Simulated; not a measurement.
# Fe2N4C2, a composed functional: a self-consistent calculation at fixed positions

Program: an electronic-structure code (development build), plane waves with its own PAW datasets. The cell is strained, with displaced atoms. It was generated, and needn't be a real material.

## Input

Lengths are in Å, energies in eV and positions fractional. Keys for the starting density, mixing and convergence are left out.

```yaml
crystal:
  lattice:
    - [1.488519, 2.827894, -0.027104]
    - [-1.646215, 2.91894, 0.018051]
    - [-0.129857, -0.01503, 9.092025]
  atoms:
    - { symbol: Fe, position: [0.025138, 0.032965, 0.501584] }
    - { symbol: Fe, position: [0.001474, 0.9694, 0.985083] }
    - { symbol: "N", position: [0.683554, 0.607674, 0.379729] }
    - { symbol: "N", position: [0.348883, 0.343904, 0.880442] }
    - { symbol: "N", position: [0.66064, 0.703671, 0.128926] }
    - { symbol: "N", position: [0.321299, 0.321458, 0.614145] }
    - { symbol: C, position: [0.679493, 0.644308, 0.251932] }
    - { symbol: C, position: [0.270002, 0.371874, 0.736762] }
kpoints:
  mp_grid: { grid: [7, 6, 2], shift: [0.5, 0.0, 0.0] }
magnetization:
  spin_polarized: false
scf:
  occupations: { method: fermi_dirac }
  lower_state_search: "off"
hamiltonian:
  pseudopotentials: { kind: paw }
  xc: { exchange: r2scan, correlation: pbe }
basis:
  ecutwfc: 500
```

## Result

- Free energy: -11009.5418 eV per cell, -1376.1927 eV per atom (its zero depends on the PAW datasets)
- Energy extrapolated to zero smearing: -11009.5365 eV per cell
- Valence electrons: 60
- k-points at the start of the run: 44
- Spin: not polarised

Electrons near each atom are the smooth valence density's integral over a sphere (radii in Å: Fe 1.40, N 1.02, C 1.06). The spheres may overlap, only waves up to 11 Å⁻¹ are summed, and the values aren't ionic charges.

| Atom | Electrons |
|---|---|
| Fe 1 | 15.84 |
| Fe 2 | 15.66 |
| N 3 | 5.58 |
| N 4 | 5.27 |
| N 5 | 5.58 |
| N 6 | 5.64 |
| C 7 | 5.84 |
| C 8 | 5.31 |

Long-wave Fourier components of the smooth valence density, as the integral over the cell of the density times exp(-iG·r), in electrons:

| h k l | d, Å | Re | Im |
|---|---|---|---|
| 0 0 1 | 9.089 | -0.69 | 1.20 |
| 0 0 2 | 4.545 | 21.9 | 1.93 |
| 0 0 3 | 3.030 | -0.58 | 4.26 |
| 1 1 0 | 2.870 | 12.8 | -2.27 |
| 0 1 0 | 2.816 | 12.2 | -0.45 |
| 1 1 -1 | 2.740 | 11.4 | 5.90 |
| 1 1 1 | 2.733 | -10.5 | 7.50 |
| 0 1 1 | 2.708 | 10.9 | 6.60 |
| 1 0 0 | 2.685 | 14.1 | -1.75 |
| 0 1 -1 | 2.672 | -8.74 | 4.04 |
| 1 0 -1 | 2.594 | -11.0 | 0.11 |
| 1 0 1 | 2.556 | 10.0 | 3.30 |
| 1 1 -2 | 2.432 | 20.4 | -4.92 |
| 1 1 2 | 2.422 | 20.4 | 2.59 |

This state isn't known to be the ground state. Spin polarisation was switched off, and a magnetic state may lie much lower.
